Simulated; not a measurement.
# S4Pd, r2SCAN: a self-consistent calculation at fixed positions

Program: an electronic-structure code (development build), plane waves with its own PAW datasets. The system is an isolated atom, molecule or cluster in a periodic box.

## Input

Lengths are in Å, energies in eV and positions fractional. Keys for the starting density, mixing and convergence are left out.

```yaml
crystal:
  lattice:
    - [11.307101, 0.0, 0.0]
    - [0.0, 11.307101, 0.0]
    - [0.0, 0.0, 11.307101]
  atoms:
    - { symbol: S, position: [0.354145249, 0.408039233, 0.614385893] }
    - { symbol: S, position: [0.645854751, 0.408039233, 0.614385893] }
    - { symbol: S, position: [0.645854751, 0.591960767, 0.385614107] }
    - { symbol: S, position: [0.354145249, 0.591960767, 0.385614107] }
    - { symbol: Pd, position: [0.5, 0.5, 0.5], spin: 1 }
kpoints:
  mp_grid: { grid: [1, 1, 1], shift: [0.0, 0.0, 0.0] }
magnetization:
  spin_polarized: true
scf:
  occupations: { method: gaussian, width: 0.1055 }
hamiltonian:
  pseudopotentials: { kind: paw }
  xc: r2scan
basis:
  ecutwfc: 500
```

## Result

- Free energy: -10602.7880 eV per cell, -2120.5576 eV per atom (its zero depends on the PAW datasets)
- Energy extrapolated to zero smearing: -10602.7867 eV per cell
- Valence electrons: 42
- k-points at the start of the run: 1
- Spin: collinear
- Total spin moment of the cell: about 6.0 μB

Electrons near each atom are the smooth valence density's integral over a sphere (radii in Å: S 1.32, Pd 1.40). The spheres may overlap, only waves up to 11 Å⁻¹ are summed, and the values aren't ionic charges. The spin moments are the program's own, from other spheres that don't overlap.

| Atom | Electrons | Spin moment, μB |
|---|---|---|
| S 1 | 4.94 | 0.82 |
| S 2 | 4.94 | 0.82 |
| S 3 | 4.94 | 0.82 |
| S 4 | 4.94 | 0.82 |
| Pd 5 | 17.34 | 0.63 |

Long-wave Fourier components of the smooth valence density, as its integral over the cell times exp(-iG·r), in electrons:

| h k l | d, Å | Re | Im |
|---|---|---|---|
| 0 0 1 | 11.307 | -34.3 | 0.00 |
| 0 1 0 | 11.307 | -36.2 | 0.00 |
| 1 0 0 | 11.307 | -31.1 | 0.00 |
| 0 1 1 | 7.995 | 37.6 | 0.00 |
| 0 1 -1 | 7.995 | 22.5 | 0.00 |
| 1 0 1 | 7.995 | 26.5 | 0.00 |
| 1 0 -1 | 7.995 | 26.5 | 0.00 |
| 1 1 0 | 7.995 | 27.6 | 0.00 |
| 1 -1 0 | 7.995 | 27.6 | 0.00 |
| 1 1 1 | 6.528 | -28.1 | 0.00 |
| 1 1 -1 | 6.528 | -19.5 | 0.00 |
| 1 -1 1 | 6.528 | -19.5 | 0.00 |
| 1 -1 -1 | 6.528 | -28.1 | 0.00 |
| 0 0 2 | 5.654 | 18.1 | 0.00 |

This state isn't known to be the ground state.
